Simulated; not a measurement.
# O, a composed functional: a self-consistent calculation at fixed positions

Program: an electronic-structure code (development build), plane waves with its own PAW datasets. The system is an isolated atom, molecule or cluster in a periodic box.

## Input

Lengths are in Å, energies in eV and positions fractional. Keys for the starting density, mixing and convergence are left out.

```yaml
crystal:
  lattice:
    - [7.490895, 0.0, 0.0]
    - [0.0, 7.705484, 0.0]
    - [0.0, 0.0, 7.266793]
  atoms:
    - { symbol: O, position: [0.5, 0.5, 0.5], spin: 3.0 }
kpoints:
  mp_grid: { grid: [1, 1, 1], shift: [0.0, 0.0, 0.0] }
magnetization:
  spin_polarized: true
scf:
  occupations: { method: gaussian, width: 0.0406 }
hamiltonian:
  pseudopotentials: { kind: paw }
  xc: { exchange: r2scan, correlation: pbesol }
basis:
  ecutwfc: 500
total_charge: 1
```

## Result

- Free energy: -553.3018 eV per cell, -553.3018 eV per atom (its zero depends on the PAW datasets)
- Energy extrapolated to zero smearing: -553.3018 eV per cell
- Valence electrons: 5
- k-points at the start of the run: 1
- Spin: collinear
- Total spin moment of the cell: about 3.0 μB

Electrons near each atom are the smooth valence density's integral over a sphere (radii in Å: O 0.95). The spheres may overlap, only waves up to 11 Å⁻¹ are summed, and the values aren't ionic charges. The spin moments are the program's own, from other spheres that don't overlap.

| Atom | Electrons | Spin moment, μB |
|---|---|---|
| O 1 | 4.51 | 3.00 |

Long-wave Fourier components of the smooth valence density, as its integral over the cell times exp(-iG·r), in electrons:

| h k l | d, Å | Re | Im |
|---|---|---|---|
| 0 1 0 | 7.705 | -4.78 | 0.00 |
| 1 0 0 | 7.491 | -4.77 | 0.00 |
| 0 0 1 | 7.267 | -4.76 | 0.00 |
| 1 1 0 | 5.371 | 4.56 | 0.00 |
| 1 -1 0 | 5.371 | 4.56 | 0.00 |
| 0 1 1 | 5.287 | 4.55 | 0.00 |
| 0 1 -1 | 5.287 | 4.55 | 0.00 |
| 1 0 1 | 5.216 | 4.54 | 0.00 |
| 1 0 -1 | 5.216 | 4.54 | 0.00 |
| 1 1 1 | 4.319 | -4.34 | 0.00 |
| 1 1 -1 | 4.319 | -4.34 | 0.00 |
| 1 -1 1 | 4.319 | -4.34 | 0.00 |
| 1 -1 -1 | 4.319 | -4.34 | 0.00 |
| 0 2 0 | 3.853 | 4.19 | 0.00 |

This state isn't known to be the ground state.
